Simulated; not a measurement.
# F6PtMn, PBE with spin-orbit coupling: a self-consistent calculation at fixed positions

Program: an electronic-structure code (development build), plane waves with its own PAW datasets. The cell is strained, with displaced atoms. It was generated, and needn't be a real material.

## Input

Lengths are in Å, energies in eV and positions fractional. Keys for the starting density, mixing and convergence are left out.

```yaml
crystal:
  lattice:
    - [4.976043, 0.011117, -0.068302]
    - [-2.478394, 4.377282, 0.012094]
    - [-0.070068, -2.945625, 4.736058]
  atoms:
    - { symbol: F, position: [0.243209, 0.87305, 0.761625] }
    - { symbol: F, position: [0.905485, 0.153935, 0.772525] }
    - { symbol: F, position: [0.646183, 0.533866, 0.742396] }
    - { symbol: F, position: [0.765139, 0.117079, 0.25843] }
    - { symbol: F, position: [0.138478, 0.914324, 0.248133] }
    - { symbol: F, position: [0.364033, 0.430393, 0.204174] }
    - { symbol: Pt, position: [0.95264, 0.983575, 0.987566] }
    - { symbol: Mn, position: [0.55963, 0.033782, 0.505112], spin: 4.5, spin_axis: [-0.01256, -0.5281, 0.84909] }
kpoints:
  mp_grid: { grid: [5, 5, 4], shift: [0.5, 0.5, 0.0] }
magnetization:
  noncollinear: true
  spin_orbit: true
scf:
  occupations: { method: gaussian, width: 0.1924 }
hamiltonian:
  pseudopotentials: { kind: paw_fr }
  xc: pbe
basis:
  ecutwfc: 420
```

## Result

- Free energy: -21301.6913 eV per cell, -2662.7114 eV per atom (its zero depends on the PAW datasets)
- Energy extrapolated to zero smearing: -21301.6913 eV per cell
- Valence electrons: 75
- k-points at the start of the run: 100
- Spin: spinor wavefunctions
- Total spin moment of the cell: about (-4.7, 0.0, 1.6) μB

Electrons near each atom are the smooth valence density's integral over a sphere (radii in Å: F 0.96, Pt 1.40, Mn 1.40). The spheres may overlap, only waves up to 11 Å⁻¹ are summed, and the values aren't ionic charges. The spin moments are the program's own, under a smooth weight round each atom that overlaps its neighbours', so an atom can show some of a neighbour's spin and they needn't add up to the total.

| Atom | Electrons | Spin moment (x, y, z), μB |
|---|---|---|
| F 1 | 6.68 | -0.10, 0.00, 0.04 |
| F 2 | 6.85 | -0.30, 0.00, 0.10 |
| F 3 | 6.92 | -0.19, 0.00, 0.06 |
| F 4 | 6.87 | -0.38, 0.00, 0.13 |
| F 5 | 6.74 | -0.13, 0.00, 0.04 |
| F 6 | 6.75 | -0.08, 0.00, 0.03 |
| Pt 7 | 18.35 | -0.15, 0.02, 0.05 |
| Mn 8 | 14.59 | -3.91, -0.05, 1.31 |

Long-wave Fourier components of the smooth valence density, as its integral over the cell times exp(-iG·r), in electrons:

| h k l | d, Å | Re | Im |
|---|---|---|---|
| 0 0 1 | 4.720 | 4.24 | 1.64 |
| 0 1 -1 | 4.199 | 5.06 | 4.26 |
| 1 -1 0 | 4.152 | 4.72 | 3.42 |
| 1 0 0 | 4.112 | 3.65 | 7.01 |
| 1 0 -1 | 3.745 | 27.7 | -3.85 |
| 0 1 0 | 3.710 | 29.2 | -3.95 |
| 1 -1 1 | 3.657 | 27.6 | 0.03 |
| 0 1 -2 | 2.767 | 13.8 | -4.71 |
| 1 -1 -1 | 2.763 | 17.5 | 2.66 |
| 1 0 1 | 2.704 | 13.2 | -1.14 |
| 1 1 -1 | 2.524 | 1.68 | -1.90 |
| 1 -2 1 | 2.515 | 7.60 | -0.01 |
| 2 -1 0 | 2.487 | 0.75 | 0.64 |
| 1 0 -2 | 2.402 | 0.11 | 1.18 |

This state isn't known to be the ground state.
